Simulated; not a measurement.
# F4Cl4Sn4Al2W2O8, PBE +U: a self-consistent calculation at fixed positions

Program: an electronic-structure code (development build), plane waves with its own PAW datasets. The cell is a stack of two films. It was generated, and needn't be a real material.

## Input

Lengths are in Å, energies in eV and positions fractional. Keys for the starting density, mixing and convergence are left out.

```yaml
crystal:
  lattice:
    - [4.39446, -0.090131, -0.043591]
    - [-0.026777, 5.566816, -0.109167]
    - [-0.154404, -0.297545, 15.460214]
  atoms:
    - { symbol: F, position: [0.911113, 0.759778, 0.489154] }
    - { symbol: F, position: [0.401655, 0.44808, 0.15985] }
    - { symbol: F, position: [0.909719, 0.247043, 0.184992] }
    - { symbol: F, position: [0.412642, 0.950891, 0.517761] }
    - { symbol: Cl, position: [0.918736, 0.742075, 0.26142] }
    - { symbol: Cl, position: [0.401637, 0.453309, 0.597896] }
    - { symbol: Cl, position: [0.910922, 0.242495, 0.414684] }
    - { symbol: Cl, position: [0.39908, 0.9623, 0.080965] }
    - { symbol: Sn, position: [0.906526, 0.572488, 0.108413] }
    - { symbol: Sn, position: [0.405905, 0.635362, 0.447956] }
    - { symbol: Sn, position: [0.904588, 0.068691, 0.56559] }
    - { symbol: Sn, position: [0.396348, 0.142141, 0.228249] }
    - { symbol: Al, position: [0.202433, 0.552755, 0.953401] }
    - { symbol: Al, position: [0.148639, 0.814962, 0.803245] }
    - { symbol: W, position: [0.683165, 0.049406, 0.943151], spin: 1.0 }
    - { symbol: W, position: [0.670944, 0.310194, 0.808114], spin: 1.0 }
    - { symbol: O, position: [0.368379, 0.522334, 0.843408] }
    - { symbol: O, position: [0.980002, 0.099928, 0.762185] }
    - { symbol: O, position: [0.988441, 0.831655, 0.907591] }
    - { symbol: O, position: [0.372953, 0.832137, 0.698268] }
    - { symbol: O, position: [0.907499, 0.345155, 0.911135] }
    - { symbol: O, position: [0.454471, 0.017896, 0.842482] }
    - { symbol: O, position: [0.477553, 0.313697, 0.703507] }
    - { symbol: O, position: [0.874184, 0.602286, 0.757311] }
kpoints:
  mp_grid: { grid: [4, 3, 2], shift: [0.0, 0.5, 0.0] }
magnetization:
  spin_polarized: true
scf:
  occupations: { method: gaussian, width: 0.2822 }
hamiltonian:
  pseudopotentials: { kind: paw }
  xc: pbe
  hubbard:
    sites: [{ species: W, l: d, u_eff: 3.57 }]
    projectors: all-electron-ortho-atomic
basis:
  ecutwfc: 420
```

## Result

- Free energy: -58023.3830 eV per cell, -2417.6410 eV per atom (its zero depends on the PAW datasets)
- Energy extrapolated to zero smearing: -58023.2845 eV per cell
- Valence electrons: 194
- k-points at the start of the run: 14
- Spin: collinear
- Total spin moment of the cell: about -0.1 μB

Electrons near each atom are the smooth valence density's integral over a sphere (radii in Å: F 0.96, Cl 1.28, Sn 1.40, Al 1.40, W 1.40, O 0.95). The spheres may overlap, only waves up to 11 Å⁻¹ are summed, and the values aren't ionic charges. The spin moments are the program's own, from other spheres that don't overlap.

| Atom | Electrons | Spin moment, μB |
|---|---|---|
| F 1 | 6.75 | 0.00 |
| F 2 | 6.74 | 0.00 |
| F 3 | 6.71 | 0.00 |
| F 4 | 6.75 | 0.00 |
| Cl 5 | 6.20 | 0.00 |
| Cl 6 | 6.28 | 0.04 |
| Cl 7 | 6.23 | 0.00 |
| Cl 8 | 6.32 | 0.00 |
| Sn 9 | 12.09 | 0.00 |
| Sn 10 | 12.13 | 0.01 |
| Sn 11 | 12.08 | 0.00 |
| Sn 12 | 12.15 | 0.00 |
| Al 13 | 3.01 | 0.00 |
| Al 14 | 4.39 | 0.00 |
| W 15 | 13.04 | 0.38 |
| W 16 | 13.72 | -0.02 |
| O 17 | 5.86 | -0.01 |
| O 18 | 5.72 | -0.06 |
| O 19 | 5.87 | 0.02 |
| O 20 | 5.33 | -1.02 |
| O 21 | 5.92 | 0.05 |
| O 22 | 5.95 | -0.01 |
| O 23 | 5.72 | 0.12 |
| O 24 | 5.69 | -0.17 |

Long-wave Fourier components of the smooth valence density, as its integral over the cell times exp(-iG·r), in electrons:

| h k l | d, Å | Re | Im |
|---|---|---|---|
| 0 0 1 | 15.449 | 8.49 | 17.9 |
| 0 0 2 | 7.724 | -3.52 | 1.20 |
| 0 1 0 | 5.562 | 6.02 | -11.8 |
| 0 1 -1 | 5.300 | -8.47 | -18.3 |
| 0 1 1 | 5.169 | 0.86 | -5.25 |
| 0 0 3 | 5.150 | -51.1 | 3.59 |
| 0 1 -2 | 4.600 | 12.3 | 18.3 |
| 0 1 2 | 4.432 | 8.25 | 25.5 |
| 1 0 0 | 4.393 | -5.13 | 12.0 |
| 1 0 -1 | 4.249 | 12.1 | 17.3 |
| 1 0 1 | 4.203 | -6.54 | 5.91 |
| 0 0 4 | 3.862 | 7.06 | 13.3 |
| 0 1 -3 | 3.855 | -7.29 | -23.8 |
| 1 0 -2 | 3.853 | 16.0 | 6.15 |

This state isn't known to be the ground state.
